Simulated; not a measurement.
# O8Ir2Na4Si2, r2SCAN: a self-consistent calculation at fixed positions

Program: an electronic-structure code (development build), plane waves with its own PAW datasets. The cell is a known structure type with other elements put in, at an estimated volume. It was generated, and needn't be a real material.

## Input

Lengths are in Å, energies in eV and positions fractional. Keys for the starting density, mixing and convergence are left out.

```yaml
crystal:
  lattice:
    - [7.06352608, 0.0, 0.0]
    - [0.0, 5.52193565, 0.0]
    - [0.00276909, 0.0, 5.29638607]
  atoms:
    - { symbol: O, position: [0.71678, 0.60026, 0.43548] }
    - { symbol: O, position: [0.21678, 0.39974, 0.93548] }
    - { symbol: O, position: [0.27791, 0.71452, 0.31204] }
    - { symbol: O, position: [0.77791, 0.28548, 0.81204] }
    - { symbol: Ir, position: [0.0, 0.18612, 0.0] }
    - { symbol: Ir, position: [0.5, 0.81388, 0.5] }
    - { symbol: O, position: [0.93827, 0.21182, 0.36245] }
    - { symbol: O, position: [0.43827, 0.78818, 0.86245] }
    - { symbol: O, position: [0.55832, 0.15553, 0.42645] }
    - { symbol: O, position: [0.05832, 0.84447, 0.92645] }
    - { symbol: Na, position: [0.49469, 0.18565, 0.98922] }
    - { symbol: Na, position: [0.99469, 0.81435, 0.48922] }
    - { symbol: Na, position: [0.7499, 0.6718, 0.98468] }
    - { symbol: Na, position: [0.2499, 0.3282, 0.48468] }
    - { symbol: Si, position: [0.24768, 0.68748, 0.00561] }
    - { symbol: Si, position: [0.74768, 0.31252, 0.50561] }
kpoints:
  mp_grid: { grid: [3, 3, 4], shift: [0.0, 0.5, 0.5] }
magnetization:
  spin_polarized: false
scf:
  occupations: { method: fermi_dirac, width: 0.0229 }
  lower_state_search: "off"
hamiltonian:
  pseudopotentials: { kind: paw }
  xc: r2scan
basis:
  ecutwfc: 500
```

## Result

- Free energy: -35678.7514 eV per cell, -2229.9220 eV per atom (its zero depends on the PAW datasets)
- Energy extrapolated to zero smearing: -35678.7316 eV per cell
- Valence electrons: 126
- k-points at the start of the run: 12
- Spin: not polarised

Electrons near each atom are the smooth valence density's integral over a sphere (radii in Å: O 0.95, Ir 1.40, Na 1.40, Si 1.40). The spheres may overlap, only waves up to 11 Å⁻¹ are summed, and the values aren't ionic charges.

| Atom | Electrons |
|---|---|
| O 1 | 5.88 |
| O 2 | 5.88 |
| O 3 | 5.91 |
| O 4 | 5.91 |
| Ir 5 | 16.43 |
| Ir 6 | 16.43 |
| O 7 | 5.88 |
| O 8 | 5.88 |
| O 9 | 5.87 |
| O 10 | 5.87 |
| Na 11 | 8.43 |
| Na 12 | 8.43 |
| Na 13 | 8.36 |
| Na 14 | 8.36 |
| Si 15 | 7.02 |
| Si 16 | 7.02 |

Long-wave Fourier components of the smooth valence density, as its integral over the cell times exp(-iG·r), in electrons:

| h k l | d, Å | Re | Im |
|---|---|---|---|
| 0 1 0 | 5.522 | 5.32 | 0.00 |
| 1 1 0 | 4.350 | 1.04 | -14.3 |
| 1 -1 0 | 4.350 | -1.04 | 14.3 |
| 1 0 1 | 4.239 | 13.4 | -2.41 |
| 1 0 -1 | 4.236 | 18.1 | 0.58 |
| 0 1 1 | 3.822 | 0.09 | -15.0 |
| 0 1 -1 | 3.822 | -0.09 | -15.0 |
| 2 0 0 | 3.532 | 16.1 | 0.51 |
| 1 1 1 | 3.362 | 5.66 | -2.60 |
| 1 -1 1 | 3.362 | 5.66 | -2.60 |
| 1 1 -1 | 3.361 | 3.34 | -1.19 |
| 1 -1 -1 | 3.361 | 3.34 | -1.19 |
| 2 1 0 | 2.975 | 33.8 | 0.68 |
| 2 -1 0 | 2.975 | 33.8 | 0.68 |

This state isn't known to be the ground state.
